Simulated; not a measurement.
# Ag2Sb2Na2, a composed functional: a self-consistent calculation at fixed positions

Program: an electronic-structure code (development build), plane waves with its own PAW datasets. The cell is a known structure type with other elements put in, at an estimated volume. It was generated, and needn't be a real material.

## Input

Lengths are in Å, energies in eV and positions fractional. Keys for the starting density, mixing and convergence are left out.

```yaml
crystal:
  lattice:
    - [4.294701, 0.0, 0.0]
    - [0.0, 4.294701, 0.0]
    - [0.0, 0.0, 7.211678]
  atoms:
    - { symbol: Ag, position: [0.0, 0.0, 0.0] }
    - { symbol: Ag, position: [0.5, 0.5, 0.0] }
    - { symbol: Sb, position: [0.0, 0.5, 0.2158] }
    - { symbol: Sb, position: [0.5, 0.0, 0.7842] }
    - { symbol: Na, position: [0.0, 0.5, 0.6579] }
    - { symbol: Na, position: [0.5, 0.0, 0.3421] }
kpoints:
  mp_grid: { grid: [3, 3, 2], shift: [0, 0, 0] }
magnetization:
  spin_polarized: false
scf:
  occupations: { method: fermi_dirac, width: 0.1107 }
hamiltonian:
  pseudopotentials: { kind: paw }
  xc:
    exchange: pbe
    correlation: pbe
    exx: { coeff: 0.265, omega: 0.112 }
basis:
  ecutwfc: 420
```

## Result

The hybrid ran on the mesh above. Its free energy and density were then corrected to a 4×4×3 mesh, by adding the change that a PBE run showed between the two meshes.

- Free energy: -31139.8572 eV per cell, -5189.9762 eV per atom (its zero depends on the PAW datasets)
- Valence electrons: 86
- k-points at the start of the run: 6
- Spin: not polarised

Electrons near each atom are the smooth valence density's integral over a sphere (radii in Å: Ag 1.40, Sb 1.40, Na 1.40). The spheres may overlap, only waves up to 11 Å⁻¹ are summed, and the values aren't ionic charges.

| Atom | Electrons |
|---|---|
| Ag 1 | 18.35 |
| Ag 2 | 18.35 |
| Sb 3 | 13.28 |
| Sb 4 | 13.28 |
| Na 5 | 8.30 |
| Na 6 | 8.30 |

Long-wave Fourier components of the smooth valence density, as its integral over the cell times exp(-iG·r), in electrons:

| h k l | d, Å | Re | Im |
|---|---|---|---|
| 0 0 1 | 7.212 | 31.7 | 0.00 |
| 0 1 1 | 3.690 | 0.00 | 8.25 |
| 0 1 -1 | 3.690 | 0.00 | -8.25 |
| 1 0 1 | 3.690 | 0.00 | -8.25 |
| 1 0 -1 | 3.690 | 0.00 | 8.25 |
| 0 0 2 | 3.606 | 4.11 | 0.00 |
| 1 1 0 | 3.037 | -5.87 | 0.00 |
| 1 -1 0 | 3.037 | -5.87 | 0.00 |
| 1 1 1 | 2.799 | 27.5 | 0.00 |
| 1 1 -1 | 2.799 | 27.5 | 0.00 |
| 1 -1 1 | 2.799 | 27.5 | 0.00 |
| 1 -1 -1 | 2.799 | 27.5 | 0.00 |
| 0 1 2 | 2.761 | 0.00 | 18.5 |
| 0 1 -2 | 2.761 | 0.00 | -18.5 |

This state isn't known to be the ground state.
